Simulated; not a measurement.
# Ba3Mn2O6, a composed functional: a self-consistent calculation at fixed positions

Program: an electronic-structure code (development build), plane waves with its own PAW datasets. The cell is a known structure type with other elements put in, at an estimated volume. It was generated, and needn't be a real material.

## Input

Lengths are in Å, energies in eV and positions fractional. Keys for the starting density, mixing and convergence are left out.

```yaml
crystal:
  lattice:
    - [0.0, 4.08873163, 0.0]
    - [4.08873163, 0.0, 0.0]
    - [2.04436632, 2.04436632, -10.57608834]
  atoms:
    - { symbol: Ba, position: [0.5, 0.5, 0.0] }
    - { symbol: Mn, position: [0.10234, 0.10234, 0.79532] }
    - { symbol: Mn, position: [0.89766, 0.89766, 0.20468] }
    - { symbol: O, position: [0.1976, 0.1976, 0.6048] }
    - { symbol: O, position: [0.8024, 0.8024, 0.3952] }
    - { symbol: Ba, position: [0.68335, 0.68335, 0.6333] }
    - { symbol: Ba, position: [0.31665, 0.31665, 0.3667] }
    - { symbol: O, position: [0.0833, 0.5833, 0.8334] }
    - { symbol: O, position: [0.5833, 0.0833, 0.8334] }
    - { symbol: O, position: [0.9167, 0.4167, 0.1666] }
    - { symbol: O, position: [0.4167, 0.9167, 0.1666] }
kpoints:
  mp_grid: { grid: [5, 5, 2], shift: [0.5, 0.5, 0.0] }
magnetization:
  spin_polarized: false
scf:
  occupations: { method: fermi_dirac, width: 0.0193 }
  lower_state_search: "off"
hamiltonian:
  pseudopotentials: { kind: paw }
  xc: { exchange: r2scan, correlation: pbe }
basis:
  ecutwfc: 500
```

## Result

- Free energy: -29116.7351 eV per cell, -2646.9759 eV per atom (its zero depends on the PAW datasets)
- Energy extrapolated to zero smearing: -29116.7216 eV per cell
- Valence electrons: 96
- k-points at the start of the run: 18
- Spin: not polarised

Electrons near each atom are the smooth valence density's integral over a sphere (radii in Å: Ba 1.40, Mn 1.40, O 0.95). The spheres may overlap, only waves up to 11 Å⁻¹ are summed, and the values aren't ionic charges.

| Atom | Electrons |
|---|---|
| Ba 1 | 7.45 |
| Mn 2 | 14.52 |
| Mn 3 | 14.52 |
| O 4 | 5.64 |
| O 5 | 5.64 |
| Ba 6 | 7.39 |
| Ba 7 | 7.39 |
| O 8 | 5.64 |
| O 9 | 5.64 |
| O 10 | 5.64 |
| O 11 | 5.64 |

Long-wave Fourier components of the smooth valence density, as its integral over the cell times exp(-iG·r), in electrons:

| h k l | d, Å | Re | Im |
|---|---|---|---|
| 0 0 1 | 10.576 | 7.50 | 0.00 |
| 0 0 2 | 5.288 | -25.0 | 0.00 |
| 0 1 0 | 4.014 | 12.6 | 0.00 |
| 1 0 0 | 4.014 | 12.6 | 0.00 |
| 0 1 1 | 4.014 | 12.6 | 0.00 |
| 1 0 1 | 4.014 | 12.6 | 0.00 |
| 0 1 2 | 3.537 | -12.4 | 0.00 |
| 0 1 -1 | 3.537 | -12.4 | 0.00 |
| 1 0 2 | 3.537 | -12.4 | 0.00 |
| 1 0 -1 | 3.537 | -12.4 | 0.00 |
| 0 0 3 | 3.525 | -21.1 | 0.00 |
| 0 1 3 | 2.940 | -20.3 | 0.00 |
| 0 1 -2 | 2.940 | -20.3 | 0.00 |
| 1 0 3 | 2.940 | -20.3 | 0.00 |

This state isn't known to be the ground state.
